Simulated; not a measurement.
# TeO2La2, a composed functional: a self-consistent calculation at fixed positions

Program: an electronic-structure code (development build), plane waves with its own PAW datasets. The cell matches entry 1522145 of the Crystallography Open Database, at 0.979 times its volume per atom.

## Input

Lengths are in Å, energies in eV and positions fractional. Keys for the starting density, mixing and convergence are left out.

```yaml
crystal:
  lattice:
    - [0.0, 4.093527, 0.0]
    - [4.093527, 0.0, 0.0]
    - [2.046764, 2.046764, -6.501035]
  atoms:
    - { symbol: Te, position: [0.0, 0.0, 0.0] }
    - { symbol: O, position: [0.25, 0.75, 0.5] }
    - { symbol: O, position: [0.75, 0.25, 0.5] }
    - { symbol: La, position: [0.34175, 0.34175, 0.3165] }
    - { symbol: La, position: [0.65825, 0.65825, 0.6835] }
kpoints:
  mp_grid: { grid: [5, 5, 3], shift: [0.5, 0.5, 0.5] }
magnetization:
  spin_polarized: false
scf:
  occupations: { method: fermi_dirac, width: 0.0614 }
  lower_state_search: "off"
hamiltonian:
  pseudopotentials: { kind: paw }
  xc: { exchange: b88, correlation: vwn5 }
basis:
  ecutwfc: 420
```

## Result

- Free energy: -20904.7145 eV per cell, -4180.9429 eV per atom (its zero depends on the PAW datasets)
- Energy extrapolated to zero smearing: -20904.7145 eV per cell
- Valence electrons: 50
- k-points at the start of the run: 24
- Spin: not polarised

Electrons near each atom are the smooth valence density's integral over a sphere (radii in Å: Te 1.40, O 0.95, La 1.40). The spheres may overlap, only waves up to 11 Å⁻¹ are summed, and the values aren't ionic charges.

| Atom | Electrons |
|---|---|
| Te 1 | 14.30 |
| O 2 | 5.76 |
| O 3 | 5.76 |
| La 4 | 8.29 |
| La 5 | 8.29 |

Long-wave Fourier components of the smooth valence density, as its integral over the cell times exp(-iG·r), in electrons:

| h k l | d, Å | Re | Im |
|---|---|---|---|
| 0 0 1 | 6.501 | -4.27 | 0.00 |
| 0 1 0 | 3.905 | 5.27 | 0.00 |
| 0 1 1 | 3.905 | 5.27 | 0.00 |
| 1 0 0 | 3.905 | 5.27 | 0.00 |
| 1 0 1 | 3.905 | 5.27 | 0.00 |
| 0 0 2 | 3.251 | 13.6 | 0.00 |
| 0 1 -1 | 2.976 | 17.4 | 0.00 |
| 1 0 -1 | 2.976 | 17.4 | 0.00 |
| 0 1 2 | 2.976 | 17.4 | 0.00 |
| 1 0 2 | 2.976 | 17.4 | 0.00 |
| 1 1 1 | 2.895 | 7.77 | 0.00 |
| 1 -1 0 | 2.895 | 7.77 | 0.00 |
| 1 1 0 | 2.644 | 14.1 | 0.00 |
| 1 1 2 | 2.644 | 14.1 | 0.00 |

This state isn't known to be the ground state.
